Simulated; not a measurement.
# Si2Er2Al, a composed functional: a self-consistent calculation at fixed positions

Program: an electronic-structure code (development build), plane waves with its own PAW datasets. The cell is a crystal's, with a point defect. It was generated, and needn't be a real material.

## Input

Lengths are in Å, energies in eV and positions fractional. Keys for the starting density, mixing and convergence are left out.

```yaml
crystal:
  lattice:
    - [-0.011661, 0.017396, 3.989161]
    - [4.237331, -2.801496, 1.96978]
    - [4.285043, 2.85526, -1.994577]
  atoms:
    - { symbol: Si, position: [0.789138, 0.710048, 0.280413] }
    - { symbol: Si, position: [0.214815, 0.287286, 0.710485] }
    - { symbol: Er, position: [0.502963, 0.700354, 0.714179] }
    - { symbol: Al, position: [0.48132, 0.294073, 0.279969] }
    - { symbol: Er, position: [0.998787, 0.997828, 0.991413] }
kpoints:
  mp_grid: { grid: [6, 4, 4], shift: [0.0, 0.5, 0.5] }
magnetization:
  spin_polarized: false
scf:
  occupations: { method: fermi_dirac, width: 0.0325 }
  lower_state_search: "off"
hamiltonian:
  pseudopotentials: { kind: paw }
  xc: { exchange: { slater: 0.75, rpbe: 0.25 }, correlation: vwn5 }
basis:
  ecutwfc: 420
```

## Result

- Free energy: -25646.1689 eV per cell, -5129.2338 eV per atom (its zero depends on the PAW datasets)
- Energy extrapolated to zero smearing: -25646.0799 eV per cell
- Valence electrons: 55
- k-points at the start of the run: 48
- Spin: not polarised

Electrons near each atom are the smooth valence density's integral over a sphere (radii in Å: Si 1.40, Er 1.40, Al 1.40). The spheres may overlap, only waves up to 11 Å⁻¹ are summed, and the values aren't ionic charges.

| Atom | Electrons |
|---|---|
| Si 1 | 3.56 |
| Si 2 | 3.58 |
| Er 3 | 20.19 |
| Al 4 | 1.87 |
| Er 5 | 20.50 |

Long-wave Fourier components of the smooth valence density, as its integral over the cell times exp(-iG·r), in electrons:

| h k l | d, Å | Re | Im |
|---|---|---|---|
| 0 0 1 | 4.751 | 12.8 | 17.2 |
| 0 1 0 | 4.695 | 11.0 | 16.0 |
| 0 1 1 | 4.261 | 5.81 | -7.00 |
| 1 0 -1 | 3.621 | 17.0 | 14.3 |
| 1 1 0 | 3.605 | 17.6 | -14.3 |
| 1 0 0 | 3.277 | -0.15 | 0.30 |
| 1 1 -1 | 3.250 | -0.15 | -1.59 |
| 0 1 -1 | 2.837 | 26.5 | 0.67 |
| 1 1 1 | 2.601 | 25.0 | 7.41 |
| 1 0 -2 | 2.599 | 25.2 | -7.14 |
| 1 -1 -1 | 2.594 | 24.7 | -7.59 |
| 1 2 0 | 2.569 | 24.2 | 7.75 |
| 0 1 2 | 2.553 | 21.8 | -7.53 |
| 0 2 1 | 2.527 | 22.3 | -7.21 |

This state isn't known to be the ground state.
